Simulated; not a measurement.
# Ce4Ni8, r2SCAN: a self-consistent calculation at fixed positions

Program: an electronic-structure code (development build), plane waves with its own PAW datasets. The cell matches entry 1540987 of the Crystallography Open Database, at 0.970 times its volume per atom.

## Input

Lengths are in Å, energies in eV and positions fractional. Keys for the starting density, mixing and convergence are left out.

```yaml
crystal:
  lattice:
    - [0.0, 3.58779246, 3.58779246]
    - [3.58779246, 0.0, 3.58779246]
    - [7.17558493, 7.17558493, 0.0]
  atoms:
    - { symbol: Ce, position: [0.0, 0.0, 0.0] }
    - { symbol: Ce, position: [0.0, 0.0, 0.5] }
    - { symbol: Ce, position: [0.25, 0.25, 0.125] }
    - { symbol: Ce, position: [0.25, 0.25, 0.625] }
    - { symbol: Ni, position: [0.625, 0.625, 0.3125] }
    - { symbol: Ni, position: [0.625, 0.625, 0.8125] }
    - { symbol: Ni, position: [0.125, 0.625, 0.3125] }
    - { symbol: Ni, position: [0.125, 0.625, 0.8125] }
    - { symbol: Ni, position: [0.625, 0.625, 0.0625] }
    - { symbol: Ni, position: [0.625, 0.625, 0.5625] }
    - { symbol: Ni, position: [0.625, 0.125, 0.3125] }
    - { symbol: Ni, position: [0.625, 0.125, 0.8125] }
kpoints:
  mp_grid: { grid: [4, 4, 2], shift: [0.0, 0.0, 0.5] }
magnetization:
  spin_polarized: true
scf:
  occupations: { method: gaussian, width: 0.0254 }
hamiltonian:
  pseudopotentials: { kind: paw }
  xc: r2scan
basis:
  ecutwfc: 500
```

## Result

- Free energy: -73124.8471 eV per cell, -6093.7373 eV per atom (its zero depends on the PAW datasets)
- Energy extrapolated to zero smearing: -73124.8453 eV per cell
- Valence electrons: 192
- k-points at the start of the run: 16 (the crystal's symmetry wasn't imposed)
- Spin: collinear
- Total spin moment of the cell: about -1.3 μB

Electrons near each atom are the smooth valence density's integral over a sphere (radii in Å: Ce 1.40, Ni 1.38). The spheres may overlap, only waves up to 11 Å⁻¹ are summed, and the values aren't ionic charges. The spin moments are the program's own, from other spheres that don't overlap.

| Atom | Electrons | Spin moment, μB |
|---|---|---|
| Ce 1 | 9.54 | -0.29 |
| Ce 2 | 9.54 | -0.29 |
| Ce 3 | 9.54 | -0.29 |
| Ce 4 | 9.54 | -0.29 |
| Ni 5 | 17.84 | 0.01 |
| Ni 6 | 17.84 | 0.01 |
| Ni 7 | 17.84 | 0.01 |
| Ni 8 | 17.84 | 0.01 |
| Ni 9 | 17.84 | 0.05 |
| Ni 10 | 17.84 | 0.05 |
| Ni 11 | 17.84 | 0.01 |
| Ni 12 | 17.84 | 0.01 |

Long-wave Fourier components of the smooth valence density, as its integral over the cell times exp(-iG·r), in electrons:

| h k l | d, Å | Re | Im |
|---|---|---|---|
| 0 0 2 | 4.143 | -29.7 | 29.7 |
| 1 1 2 | 4.143 | -29.6 | -29.6 |
| 1 0 0 | 4.143 | -29.6 | 29.6 |
| 0 1 0 | 4.143 | -29.6 | 29.6 |
| 1 1 4 | 2.537 | 12.7 | 0.00 |
| 0 1 -2 | 2.537 | 12.7 | 0.00 |
| 1 0 -2 | 2.537 | 12.7 | 0.00 |
| 2 1 2 | 2.537 | 12.7 | 0.00 |
| 1 2 2 | 2.537 | 12.7 | 0.00 |
| 1 -1 0 | 2.537 | 12.7 | 0.00 |
| 0 1 4 | 2.163 | 35.5 | 35.5 |
| 1 0 4 | 2.163 | 35.5 | 35.5 |
| 2 1 4 | 2.163 | 35.5 | -35.5 |
| 1 2 4 | 2.163 | 35.5 | -35.5 |

This state isn't known to be the ground state. An open f shell has many self-consistent states, and a run often ends in a higher one.
